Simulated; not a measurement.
# Cr2Cd4O10, PBE +U: a self-consistent calculation at fixed positions

Program: an electronic-structure code (development build), plane waves with its own PAW datasets. The cell is a known structure type with other elements put in, then strained and with its atoms displaced. It was generated, and needn't be a real material.

## Input

Lengths are in Å, energies in eV and positions fractional. Keys for the starting density, mixing and convergence are left out.

```yaml
crystal:
  lattice:
    - [-0.007426, 5.535332, 0.020335]
    - [6.79724, -2.776825, -0.014429]
    - [2.955057, -0.027099, -6.246211]
  atoms:
    - { symbol: Cr, position: [0.176598, 0.341186, 0.341563] }
    - { symbol: Cr, position: [0.831683, 0.660185, 0.650873] }
    - { symbol: Cd, position: [0.522849, 0.047603, 0.727147] }
    - { symbol: Cd, position: [0.475029, 0.954357, 0.261334] }
    - { symbol: O, position: [0.399539, 0.321177, 0.227449] }
    - { symbol: O, position: [0.071642, 0.674075, 0.78987] }
    - { symbol: O, position: [0.59361, 0.663207, 0.788007] }
    - { symbol: O, position: [0.925716, 0.32678, 0.214652] }
    - { symbol: O, position: [0.289524, 0.57799, 0.369829] }
    - { symbol: O, position: [0.707348, 0.428798, 0.63064] }
    - { symbol: O, position: [0.254076, 0.998986, 0.996218] }
    - { symbol: O, position: [0.738264, 0.994594, 0.006427] }
    - { symbol: Cd, position: [0.146767, 0.293755, 0.89059] }
    - { symbol: Cd, position: [0.849794, 0.709002, 0.108116] }
    - { symbol: O, position: [0.066312, 0.14808, 0.585494] }
    - { symbol: O, position: [0.924982, 0.859617, 0.410999] }
kpoints:
  mp_grid: { grid: [4, 3, 3], shift: [0.0, 0.0, 0.0] }
magnetization:
  spin_polarized: false
scf:
  occupations: { method: gaussian, width: 0.0557 }
  lower_state_search: "off"
hamiltonian:
  pseudopotentials: { kind: paw }
  xc: pbe
  hubbard:
    projectors: all-electron-ortho-atomic
    sites: [{ species: Cr, l: d, u_eff: 6.48 }]
basis:
  ecutwfc: 420
```

## Result

- Free energy: -45426.4523 eV per cell, -2839.1533 eV per atom (its zero depends on the PAW datasets)
- Energy extrapolated to zero smearing: -45426.4521 eV per cell
- Valence electrons: 168
- k-points at the start of the run: 19
- Spin: not polarised

Electrons near each atom are the smooth valence density's integral over a sphere (radii in Å: Cr 1.40, Cd 1.40, O 0.95). The spheres may overlap, only waves up to 11 Å⁻¹ are summed, and the values aren't ionic charges.

| Atom | Electrons |
|---|---|
| Cr 1 | 17.18 |
| Cr 2 | 17.04 |
| Cd 3 | 18.50 |
| Cd 4 | 18.58 |
| O 5 | 5.80 |
| O 6 | 5.69 |
| O 7 | 5.68 |
| O 8 | 5.69 |
| O 9 | 5.65 |
| O 10 | 5.70 |
| O 11 | 5.56 |
| O 12 | 5.57 |
| Cd 13 | 18.40 |
| Cd 14 | 18.43 |
| O 15 | 5.68 |
| O 16 | 5.68 |

Eigenvalues of the Hubbard occupation matrices (for one spin):

- Cr 1 3d: 0.43 0.43 0.43 0.45 0.46
- Cr 2 3d: 0.42 0.43 0.44 0.45 0.46

Long-wave Fourier components of the smooth valence density, as the integral over the cell of the density times exp(-iG·r), in electrons:

| h k l | d, Å | Re | Im |
|---|---|---|---|
| 0 0 1 | 6.244 | 8.88 | -0.68 |
| 0 1 0 | 6.139 | 9.18 | -0.01 |
| 0 1 1 | 5.789 | 10.3 | 0.03 |
| 1 0 0 | 5.048 | 5.06 | -0.17 |
| 1 -1 0 | 5.045 | 7.00 | -0.16 |
| 1 -1 -1 | 4.330 | -5.80 | 0.95 |
| 1 0 1 | 4.297 | -4.57 | 0.35 |
| 0 1 -1 | 3.663 | 3.21 | 1.62 |
| 1 0 -1 | 3.636 | 15.6 | -0.53 |
| 1 -1 1 | 3.615 | 15.5 | 0.20 |
| 1 -2 -1 | 3.448 | -7.44 | 0.16 |
| 0 1 2 | 3.441 | 19.4 | -1.06 |
| 1 1 1 | 3.433 | -7.97 | -0.21 |
| 0 2 1 | 3.388 | 24.4 | 1.69 |

This state isn't known to be the ground state. Spin polarisation was switched off, and a magnetic state may lie much lower.
